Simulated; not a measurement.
# NiCrPd, PBE: a self-consistent calculation at fixed positions

Program: an electronic-structure code (development build), plane waves with its own PAW datasets. The cell is a known structure type with other elements put in, at an estimated volume. It was generated, and needn't be a real material.

## Input

Lengths are in Å, energies in eV and positions fractional. Keys for the starting density, mixing and convergence are left out.

```yaml
crystal:
  lattice:
    - [2.64390002, 0.0, 0.0]
    - [-1.32195001, 2.28968458, 0.0]
    - [0.0, 0.0, 6.47607447]
  atoms:
    - { symbol: Ni, position: [0.0, 0.0, 0.0], spin: 1.69, spin_axis: [0.0, 0.0, 1.0] }
    - { symbol: Cr, position: [0.333333333, 0.666666667, 0.333333333], spin: 2.54, spin_axis: [0.66947, 0.0, 0.74284] }
    - { symbol: Pd, position: [0.666666667, 0.333333333, 0.666666667] }
kpoints:
  mp_grid: { grid: [8, 8, 3], shift: [0.0, 0.0, 0.0] }
magnetization:
  noncollinear: true
  spin_orbit: false
scf:
  occupations: { method: fermi_dirac }
hamiltonian:
  pseudopotentials: { kind: paw }
  xc: pbe
basis:
  ecutwfc: 420
```

## Result

The moments were held by a constraint that the input above leaves out: spin_locking {"lock_directions": true}.

- Free energy: -16189.8359 eV per cell, -5396.6120 eV per atom (its zero depends on the PAW datasets)
- Energy extrapolated to zero smearing: -16189.7564 eV per cell
- Valence electrons: 50
- k-points at the start of the run: 25
- Spin: spinor wavefunctions
- Total spin moment of the cell: about (0.1, 0.0, 0.2) μB

Electrons near each atom are the smooth valence density's integral over a sphere (radii in Å: Ni 1.38, Cr 1.40, Pd 1.40). The spheres may overlap, only waves up to 11 Å⁻¹ are summed, and the values aren't ionic charges. The spin moments are the program's own, under a smooth weight round each atom that overlaps its neighbours', so an atom can show some of a neighbour's spin and they needn't add up to the total.

| Atom | Electrons | Spin moment (x, y, z), μB |
|---|---|---|
| Ni 1 | 17.62 | 0.00, 0.00, 0.11 |
| Cr 2 | 13.50 | 0.08, 0.00, 0.09 |
| Pd 3 | 17.61 | 0.00, 0.00, 0.01 |

Long-wave Fourier components of the smooth valence density, as its integral over the cell times exp(-iG·r), in electrons:

| h k l | d, Å | Re | Im |
|---|---|---|---|
| 0 0 1 | 6.476 | 2.36 | 3.09 |
| 0 0 2 | 3.238 | 3.02 | -2.17 |
| 0 1 0 | 2.290 | 3.41 | -1.19 |
| 1 0 0 | 2.290 | 3.41 | 1.19 |
| 1 -1 0 | 2.290 | 3.41 | -1.19 |
| 0 1 1 | 2.159 | 26.3 | -0.01 |
| 0 1 -1 | 2.159 | 3.47 | 1.01 |
| 1 0 1 | 2.159 | 3.47 | -1.01 |
| 1 0 -1 | 2.159 | 26.3 | 0.01 |
| 1 -1 1 | 2.159 | 26.3 | -0.01 |
| 1 -1 -1 | 2.159 | 3.47 | 1.01 |
| 0 0 3 | 2.159 | 26.5 | 0.00 |
| 0 1 2 | 1.869 | 3.50 | 0.46 |
| 0 1 -2 | 1.869 | 22.5 | 0.00 |
